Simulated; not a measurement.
# CuBr, a composed functional: a self-consistent calculation at fixed positions

Program: an electronic-structure code (development build), plane waves with its own PAW datasets. The cell is a known structure type with other elements put in, then strained and with its atoms displaced. It was generated, and needn't be a real material.

## Input

Lengths are in Å, energies in eV and positions fractional. Keys for the starting density, mixing and convergence are left out.

```yaml
crystal:
  lattice:
    - [3.626507, -0.016045, 0.018287]
    - [-0.016045, 3.6519, 0.038052]
    - [0.018287, 0.038052, 3.556335]
  atoms:
    - { symbol: Cu, position: [0.114651, 0.915552, 0.051494] }
    - { symbol: Br, position: [0.467156, 0.530755, 0.568277] }
kpoints:
  mp_grid: { grid: [3, 3, 3], shift: [0, 0, 0] }
magnetization:
  spin_polarized: false
scf:
  occupations: { method: gaussian, width: 0.032 }
hamiltonian:
  pseudopotentials: { kind: paw }
  xc:
    exchange: pbe
    correlation: pbe
    exx: { coeff: 0.298, omega: 0.307 }
basis:
  ecutwfc: 420
```

## Result

The hybrid ran on the mesh above. Its free energy and density were then corrected to a 5×5×5 mesh, by adding the change that a PBE run showed between the two meshes.

- Free energy: -9409.4933 eV per cell, -4704.7467 eV per atom (its zero depends on the PAW datasets)
- Valence electrons: 26
- k-points at the start of the run: 14
- Spin: not polarised

Electrons near each atom are the smooth valence density's integral over a sphere (radii in Å: Cu 1.40, Br 1.40). The spheres may overlap, only waves up to 11 Å⁻¹ are summed, and the values aren't ionic charges.

| Atom | Electrons |
|---|---|
| Cu 1 | 17.98 |
| Br 2 | 6.13 |

Long-wave Fourier components of the smooth valence density, as the integral over the cell of the density times exp(-iG·r), in electrons:

| h k l | d, Å | Re | Im |
|---|---|---|---|
| 0 1 0 | 3.651 | 9.73 | 8.76 |
| 1 0 0 | 3.626 | 8.00 | -11.2 |
| 0 0 1 | 3.556 | 11.4 | -3.38 |
| 1 -1 0 | 2.584 | 6.12 | -12.2 |
| 0 1 1 | 2.575 | 15.0 | 1.66 |
| 1 1 0 | 2.561 | 15.3 | -2.54 |
| 1 0 1 | 2.552 | 8.70 | -12.2 |
| 1 0 -1 | 2.526 | 14.0 | -4.12 |
| 0 1 -1 | 2.521 | 10.7 | 10.6 |
| 1 1 1 | 2.100 | 9.64 | -5.54 |
| 1 -1 -1 | 2.098 | 6.57 | -10.3 |
| 1 -1 1 | 2.083 | -0.96 | -11.9 |
| 1 1 -1 | 2.057 | 11.0 | 1.23 |
| 0 2 0 | 1.826 | 5.60 | 9.28 |

This state isn't known to be the ground state.
